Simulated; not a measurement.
# Ga14Rb2, revPBE: a self-consistent calculation at fixed positions

Program: an electronic-structure code (development build), plane waves with its own PAW datasets. The cell is strained, with displaced atoms. It was generated, and needn't be a real material.

## Input

Lengths are in Å, energies in eV and positions fractional. Keys for the starting density, mixing and convergence are left out.

```yaml
crystal:
  lattice:
    - [5.798446, 3.342225, 0.026672]
    - [5.782611, -3.314809, -0.002912]
    - [-1.950283, -3.375731, -9.633641]
  atoms:
    - { symbol: Ga, position: [0.742964, 0.172298, 0.548824] }
    - { symbol: Ga, position: [0.267692, 0.822836, 0.418604] }
    - { symbol: Ga, position: [0.581133, 0.466349, 0.157563] }
    - { symbol: Ga, position: [0.398607, 0.565825, 0.876464] }
    - { symbol: Ga, position: [0.448916, 0.239174, 0.262506] }
    - { symbol: Ga, position: [0.537563, 0.761024, 0.740104] }
    - { symbol: Ga, position: [0.489047, 0.265064, 0.745413] }
    - { symbol: Ga, position: [0.071928, 0.250554, 0.270825] }
    - { symbol: Ga, position: [0.437247, 0.796086, 0.256123] }
    - { symbol: Ga, position: [0.986133, 0.742527, 0.735046] }
    - { symbol: Rb, position: [0.016422, 0.21831, 0.912947] }
    - { symbol: Rb, position: [0.874474, 0.812681, 0.094471] }
    - { symbol: Ga, position: [0.83513, 0.830642, 0.438885] }
    - { symbol: Ga, position: [0.777201, 0.570516, 0.569738] }
    - { symbol: Ga, position: [0.130634, 0.17912, 0.556232] }
    - { symbol: Ga, position: [0.24264, 0.441023, 0.441075] }
kpoints:
  mp_grid: { grid: [4, 3, 2], shift: [0.5, 0.5, 0.0] }
magnetization:
  spin_polarized: false
scf:
  occupations: { method: fermi_dirac, width: 0.0534 }
  lower_state_search: "off"
hamiltonian:
  pseudopotentials: { kind: paw }
  xc: revpbe
basis:
  ecutwfc: 420
```

## Result

- Free energy: -59561.7797 eV per cell, -3722.6112 eV per atom (its zero depends on the PAW datasets)
- Energy extrapolated to zero smearing: -59561.7643 eV per cell
- Valence electrons: 200
- k-points at the start of the run: 12
- Spin: not polarised

Electrons near each atom are the smooth valence density's integral over a sphere (radii in Å: Ga 1.40, Rb 1.40). The spheres may overlap, only waves up to 11 Å⁻¹ are summed, and the values aren't ionic charges.

| Atom | Electrons |
|---|---|
| Ga 1 | 12.05 |
| Ga 2 | 12.14 |
| Ga 3 | 12.11 |
| Ga 4 | 12.20 |
| Ga 5 | 12.07 |
| Ga 6 | 11.88 |
| Ga 7 | 11.88 |
| Ga 8 | 12.10 |
| Ga 9 | 12.15 |
| Ga 10 | 12.03 |
| Rb 11 | 7.51 |
| Rb 12 | 7.48 |
| Ga 13 | 12.10 |
| Ga 14 | 12.15 |
| Ga 15 | 12.05 |
| Ga 16 | 12.14 |

Long-wave Fourier components of the smooth valence density, as the integral over the cell of the density times exp(-iG·r), in electrons:

| h k l | d, Å | Re | Im |
|---|---|---|---|
| 0 0 1 | 9.615 | -44.8 | -3.84 |
| 1 0 -1 | 5.681 | -1.17 | -3.69 |
| 1 1 0 | 5.674 | 5.71 | -0.57 |
| 0 1 0 | 5.641 | -14.8 | 1.98 |
| 1 1 -1 | 5.380 | 25.5 | -2.78 |
| 0 1 1 | 5.360 | -20.1 | -2.76 |
| 1 0 0 | 5.350 | -15.7 | -5.80 |
| 0 0 2 | 4.807 | -18.2 | 4.57 |
| 1 0 -2 | 4.532 | 1.71 | 12.6 |
| 1 1 1 | 4.508 | 4.86 | 0.68 |
| 0 1 -1 | 4.487 | -0.65 | 7.35 |
| 1 1 -2 | 4.093 | 15.5 | -3.50 |
| 0 1 2 | 4.088 | -7.62 | -1.08 |
| 1 0 1 | 4.065 | -29.1 | 4.25 |

This state isn't known to be the ground state.
